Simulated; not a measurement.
# Bi2Cu4O4, PBE: a self-consistent calculation at fixed positions

Program: an electronic-structure code (development build), plane waves with its own PAW datasets. The cell is a known structure type with other elements put in, then strained and with its atoms displaced. It was generated, and needn't be a real material.

## Input

Lengths are in Å, energies in eV and positions fractional. Keys for the starting density, mixing and convergence are left out.

```yaml
crystal:
  lattice:
    - [0.007637, 5.904102, 0.041632]
    - [5.595703, 0.006972, 0.025442]
    - [2.781031, 2.924705, -4.427955]
  atoms:
    - { symbol: Bi, position: [0.345134, 0.11326, 0.8019] }
    - { symbol: Bi, position: [0.656981, 0.900593, 0.196343] }
    - { symbol: Cu, position: [0.513164, 0.471185, 0.016658] }
    - { symbol: Cu, position: [0.028693, 0.47627, 0.982409] }
    - { symbol: O, position: [0.837937, 0.331842, 0.403285] }
    - { symbol: O, position: [0.317285, 0.32528, 0.366812] }
    - { symbol: O, position: [0.124723, 0.675158, 0.636429] }
    - { symbol: O, position: [0.712259, 0.657801, 0.657126] }
    - { symbol: Cu, position: [0.98988, 0.018722, 0.516249] }
    - { symbol: Cu, position: [0.04016, 0.484011, 0.504583] }
kpoints:
  mp_grid: { grid: [4, 4, 4], shift: [0.5, 0.5, 0.0] }
magnetization:
  spin_polarized: false
scf:
  occupations: { method: fermi_dirac }
  lower_state_search: "off"
hamiltonian:
  pseudopotentials: { kind: paw }
  xc: pbe
basis:
  ecutwfc: 420
```

## Result

- Free energy: -53554.4164 eV per cell, -5355.4416 eV per atom (its zero depends on the PAW datasets)
- Energy extrapolated to zero smearing: -53554.3205 eV per cell
- Valence electrons: 130
- k-points at the start of the run: 32
- Spin: not polarised

Electrons near each atom are the smooth valence density's integral over a sphere (radii in Å: Bi 1.40, Cu 1.40, O 0.95). The spheres may overlap, only waves up to 11 Å⁻¹ are summed, and the values aren't ionic charges.

| Atom | Electrons |
|---|---|
| Bi 1 | 12.65 |
| Bi 2 | 12.62 |
| Cu 3 | 20.69 |
| Cu 4 | 19.65 |
| O 5 | 5.63 |
| O 6 | 5.89 |
| O 7 | 5.85 |
| O 8 | 5.75 |
| Cu 9 | 18.77 |
| Cu 10 | 19.50 |

Long-wave Fourier components of the smooth valence density, as its integral over the cell times exp(-iG·r), in electrons:

| h k l | d, Å | Re | Im |
|---|---|---|---|
| 1 0 0 | 4.955 | 23.6 | -3.53 |
| 1 0 1 | 4.892 | -24.3 | 8.25 |
| 0 1 0 | 4.760 | -26.0 | -10.1 |
| 0 1 1 | 4.721 | -20.4 | -1.03 |
| 0 0 1 | 4.461 | -7.21 | 3.78 |
| 1 1 1 | 4.066 | 0.39 | -2.61 |
| 1 -1 0 | 4.056 | 2.57 | 6.74 |
| 1 1 0 | 3.030 | -17.2 | 4.59 |
| 1 -1 -1 | 3.006 | -14.8 | -3.37 |
| 1 -1 1 | 2.997 | 17.1 | -6.94 |
| 1 1 2 | 2.981 | 18.0 | -5.97 |
| 2 0 1 | 2.952 | 1.17 | -1.73 |
| 0 2 1 | 2.798 | 30.1 | 9.13 |
| 1 0 -1 | 2.671 | -40.9 | -5.43 |

This state isn't known to be the ground state.
